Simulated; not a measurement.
# S2PtCs2, PBE: a self-consistent calculation at fixed positions

Program: an electronic-structure code (development build), plane waves with its own PAW datasets. The cell is disordered. It was generated, and needn't be a real material.

## Input

Lengths are in Å, energies in eV and positions fractional. Keys for the starting density, mixing and convergence are left out.

```yaml
crystal:
  lattice:
    - [5.949285, 0.497398, 0.038498]
    - [0.384634, 4.093078, 0.36944]
    - [-0.637648, -0.413244, 5.894567]
  atoms:
    - { symbol: S, position: [0.689643, 0.253737, 0.945968] }
    - { symbol: S, position: [0.413696, 0.493369, 0.678165] }
    - { symbol: Pt, position: [0.243279, 0.033361, 0.764865] }
    - { symbol: Cs, position: [0.232089, 0.526803, 0.170228] }
    - { symbol: Cs, position: [0.76689, 0.011171, 0.477484] }
kpoints:
  mp_grid: { grid: [3, 5, 3], shift: [0.0, 0.0, 0.5] }
magnetization:
  spin_polarized: false
scf:
  occupations: { method: fermi_dirac }
  lower_state_search: "off"
hamiltonian:
  pseudopotentials: { kind: paw }
  xc: pbe
basis:
  ecutwfc: 420
```

## Result

- Free energy: -25669.5610 eV per cell, -5133.9122 eV per atom (its zero depends on the PAW datasets)
- Energy extrapolated to zero smearing: -25669.5468 eV per cell
- Valence electrons: 48
- k-points at the start of the run: 23
- Spin: not polarised

Electrons near each atom are the smooth valence density's integral over a sphere (radii in Å: S 1.32, Pt 1.40, Cs 1.40). The spheres may overlap, only waves up to 11 Å⁻¹ are summed, and the values aren't ionic charges.

| Atom | Electrons |
|---|---|
| S 1 | 5.26 |
| S 2 | 5.49 |
| Pt 3 | 17.01 |
| Cs 4 | 6.75 |
| Cs 5 | 6.76 |

Long-wave Fourier components of the smooth valence density, as its integral over the cell times exp(-iG·r), in electrons:

| h k l | d, Å | Re | Im |
|---|---|---|---|
| 0 0 1 | 5.907 | 0.73 | 15.1 |
| 1 0 0 | 5.841 | -3.87 | -13.5 |
| 1 0 -1 | 4.402 | -11.0 | -0.70 |
| 0 1 0 | 4.061 | 9.52 | -6.39 |
| 1 0 1 | 3.943 | 10.3 | -6.81 |
| 1 1 0 | 3.654 | 4.89 | -1.23 |
| 0 1 1 | 3.393 | 1.05 | 9.23 |
| 0 1 -1 | 3.302 | -6.97 | -14.0 |
| 1 1 -1 | 3.168 | -12.2 | -3.31 |
| 1 -1 0 | 3.087 | 1.83 | -4.45 |
| 1 1 1 | 3.050 | 13.2 | -1.61 |
| 0 0 2 | 2.954 | -8.69 | -0.03 |
| 2 0 0 | 2.921 | -16.8 | -0.57 |
| 1 -1 -1 | 2.831 | -15.0 | -7.91 |

This state isn't known to be the ground state.
